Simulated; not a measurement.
# Ca2Ru2O6, a composed functional: a self-consistent calculation at fixed positions

Program: an electronic-structure code (development build), plane waves with its own PAW datasets. The cell is a known structure type with other elements put in, at an estimated volume. It was generated, and needn't be a real material.

## Input

Lengths are in Å, energies in eV and positions fractional. Keys for the starting density, mixing and convergence are left out.

```yaml
crystal:
  lattice:
    - [3.11749056, 0.0, 0.0]
    - [1.55874478, -4.91109188, 0.0]
    - [0.0, 0.0, -7.2550572]
  atoms:
    - { symbol: Ca, position: [0.25019, 0.49962, 0.75] }
    - { symbol: Ca, position: [0.74981, 0.50038, 0.25] }
    - { symbol: Ru, position: [0.0, 0.0, 0.0] }
    - { symbol: Ru, position: [0.0, 0.0, 0.5] }
    - { symbol: O, position: [0.92539, 0.14922, 0.75] }
    - { symbol: O, position: [0.07461, 0.85078, 0.25] }
    - { symbol: O, position: [0.62679, 0.74642, 0.94954] }
    - { symbol: O, position: [0.37321, 0.25358, 0.44954] }
    - { symbol: O, position: [0.37321, 0.25358, 0.05046] }
    - { symbol: O, position: [0.62679, 0.74642, 0.55046] }
kpoints:
  mp_grid: { grid: [6, 4, 3], shift: [0.0, 0.0, 0.5] }
magnetization:
  spin_polarized: false
scf:
  occupations: { method: fermi_dirac }
  lower_state_search: "off"
hamiltonian:
  pseudopotentials: { kind: paw }
  xc: { exchange: { rpw86: 0.2, slater: 0.8 }, correlation: lyp }
basis:
  ecutwfc: 420
```

## Result

- Free energy: -18361.4092 eV per cell, -1836.1409 eV per atom (its zero depends on the PAW datasets)
- Energy extrapolated to zero smearing: -18361.2823 eV per cell
- Valence electrons: 88
- k-points at the start of the run: 28
- Spin: not polarised

Electrons near each atom are the smooth valence density's integral over a sphere (radii in Å: Ca 1.40, Ru 1.40, O 0.95). The spheres may overlap, only waves up to 11 Å⁻¹ are summed, and the values aren't ionic charges.

| Atom | Electrons |
|---|---|
| Ca 1 | 8.69 |
| Ca 2 | 8.69 |
| Ru 3 | 15.72 |
| Ru 4 | 15.72 |
| O 5 | 5.72 |
| O 6 | 5.72 |
| O 7 | 5.65 |
| O 8 | 5.65 |
| O 9 | 5.65 |
| O 10 | 5.65 |

Long-wave Fourier components of the smooth valence density, as the integral over the cell of the density times exp(-iG·r), in electrons:

| h k l | d, Å | Re | Im |
|---|---|---|---|
| 0 1 0 | 4.911 | 16.1 | 0.00 |
| 0 1 1 | 4.067 | 1.85 | 0.00 |
| 0 1 -1 | 4.067 | -1.85 | 0.00 |
| 0 0 2 | 3.627 | 14.9 | 0.00 |
| 1 0 0 | 2.971 | 14.3 | 0.00 |
| 1 1 0 | 2.971 | 14.3 | 0.00 |
| 0 1 2 | 2.918 | 23.9 | 0.00 |
| 0 1 -2 | 2.918 | 23.9 | 0.00 |
| 1 0 1 | 2.750 | 2.92 | 0.00 |
| 1 0 -1 | 2.750 | -2.92 | 0.00 |
| 1 1 1 | 2.750 | -2.92 | 0.00 |
| 1 1 -1 | 2.750 | 2.92 | 0.00 |
| 0 2 0 | 2.455 | 7.14 | 0.00 |
| 0 2 1 | 2.326 | 6.92 | 0.00 |

This state isn't known to be the ground state.
